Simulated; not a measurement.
# TiCoSn, RPBE: a self-consistent calculation at fixed positions

Program: an electronic-structure code (development build), plane waves with its own PAW datasets. The cell is strained, with displaced atoms. It was generated, and needn't be a real material.

## Input

Lengths are in Å, energies in eV and positions fractional. Keys for the starting density, mixing and convergence are left out.

```yaml
crystal:
  lattice:
    - [0.06798, 2.916923, 2.95523]
    - [3.05041, -0.01032, 3.033529]
    - [2.969937, 2.914749, 0.070154]
  atoms:
    - { symbol: Ti, position: [0.25041, 0.254822, 0.236112] }
    - { symbol: Co, position: [0.996106, 0.006902, 0.9987] }
    - { symbol: Sn, position: [0.512498, 0.497882, 0.506843] }
kpoints:
  mp_grid: { grid: [5, 5, 5], shift: [0.5, 0.5, 0.0] }
magnetization:
  spin_polarized: false
scf:
  occupations: { method: fermi_dirac }
  lower_state_search: "off"
hamiltonian:
  pseudopotentials: { kind: paw }
  xc: rpbe
basis:
  ecutwfc: 420
```

## Result

- Free energy: -13666.3909 eV per cell, -4555.4636 eV per atom (its zero depends on the PAW datasets)
- Energy extrapolated to zero smearing: -13666.3477 eV per cell
- Valence electrons: 43
- k-points at the start of the run: 63
- Spin: not polarised

Electrons near each atom are the smooth valence density's integral over a sphere (radii in Å: Ti 1.40, Co 1.39, Sn 1.40). The spheres may overlap, only waves up to 11 Å⁻¹ are summed, and the values aren't ionic charges.

| Atom | Electrons |
|---|---|
| Ti 1 | 11.42 |
| Co 2 | 16.67 |
| Sn 3 | 12.63 |

Long-wave Fourier components of the smooth valence density, as its integral over the cell times exp(-iG·r), in electrons:

| h k l | d, Å | Re | Im |
|---|---|---|---|
| 0 1 0 | 3.472 | 4.08 | -8.82 |
| 1 1 1 | 3.456 | 3.94 | 8.92 |
| 1 0 0 | 3.353 | 4.39 | -6.87 |
| 0 0 1 | 3.350 | 5.09 | -7.37 |
| 0 1 1 | 2.973 | 13.4 | -1.11 |
| 1 1 0 | 2.957 | 13.3 | -0.52 |
| 1 0 1 | 2.921 | 13.2 | -1.17 |
| 1 2 1 | 2.151 | 21.1 | -0.97 |
| 1 -1 0 | 2.088 | 20.5 | 0.31 |
| 0 1 -1 | 2.081 | 20.4 | -0.80 |
| 1 1 2 | 2.079 | 20.3 | -0.14 |
| 2 1 1 | 2.075 | 20.3 | -0.62 |
| 1 0 -1 | 2.046 | 20.0 | -0.47 |
| 0 2 1 | 1.817 | 4.05 | 3.58 |

This state isn't known to be the ground state.
